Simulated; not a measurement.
# CaF6Ti, a composed functional: a self-consistent calculation at fixed positions

Program: an electronic-structure code (development build), plane waves with its own PAW datasets. The cell is strained, with displaced atoms. It was generated, and needn't be a real material.

## Input

Lengths are in Å, energies in eV and positions fractional. Keys for the starting density, mixing and convergence are left out.

```yaml
crystal:
  lattice:
    - [3.097304, 1.616137, 4.896244]
    - [-2.789622, 1.665637, 4.690327]
    - [-2.900595, -5.014559, -0.061721]
  atoms:
    - { symbol: Ca, position: [0.963722, 0.501223, 0.46776] }
    - { symbol: F, position: [0.476174, 0.737648, 0.224168] }
    - { symbol: F, position: [0.9373, 0.239328, 0.718357] }
    - { symbol: F, position: [0.949889, 0.236488, 0.186148] }
    - { symbol: F, position: [0.557532, 0.275164, 0.782236] }
    - { symbol: F, position: [0.014002, 0.771599, 0.771156] }
    - { symbol: F, position: [0.046497, 0.744738, 0.26763] }
    - { symbol: Ti, position: [0.978738, 0.01389, 0.980602] }
kpoints:
  mp_grid: { grid: [4, 4, 4], shift: [0.5, 0.5, 0.5] }
magnetization:
  spin_polarized: false
scf:
  occupations: { method: fermi_dirac }
  lower_state_search: "off"
hamiltonian:
  pseudopotentials: { kind: paw }
  xc: { exchange: { rpw86: 0.78, slater: 0.22 }, correlation: pbe }
basis:
  ecutwfc: 420
```

## Result

- Free energy: -9179.4059 eV per cell, -1147.4257 eV per atom (its zero depends on the PAW datasets)
- Energy extrapolated to zero smearing: -9179.4059 eV per cell
- Valence electrons: 64
- k-points at the start of the run: 32
- Spin: not polarised

Electrons near each atom are the smooth valence density's integral over a sphere (radii in Å: Ca 1.40, F 0.96, Ti 1.40). The spheres may overlap, only waves up to 11 Å⁻¹ are summed, and the values aren't ionic charges.

| Atom | Electrons |
|---|---|
| Ca 1 | 8.62 |
| F 2 | 6.69 |
| F 3 | 6.74 |
| F 4 | 6.79 |
| F 5 | 6.70 |
| F 6 | 6.73 |
| F 7 | 6.69 |
| Ti 8 | 12.50 |

Long-wave Fourier components of the smooth valence density, as its integral over the cell times exp(-iG·r), in electrons:

| h k l | d, Å | Re | Im |
|---|---|---|---|
| 1 0 -1 | 4.837 | 5.92 | -0.22 |
| 1 1 0 | 4.798 | 15.1 | -1.06 |
| 0 0 1 | 4.778 | 5.49 | -0.14 |
| 0 1 0 | 4.716 | 1.74 | -0.55 |
| 1 0 0 | 4.309 | 27.4 | 6.05 |
| 1 1 -1 | 4.098 | 27.7 | -3.33 |
| 0 1 1 | 4.031 | 27.7 | 0.81 |
| 2 1 -1 | 3.003 | 4.13 | 3.80 |
| 1 1 1 | 2.950 | 3.33 | 4.38 |
| 1 -1 -1 | 2.938 | 1.60 | 0.89 |
| 0 1 -1 | 2.936 | 1.16 | -4.20 |
| 1 0 -2 | 2.896 | 2.07 | -0.48 |
| 1 2 0 | 2.852 | 1.82 | -2.98 |
| 2 0 -1 | 2.587 | 1.97 | 0.53 |

This state isn't known to be the ground state.
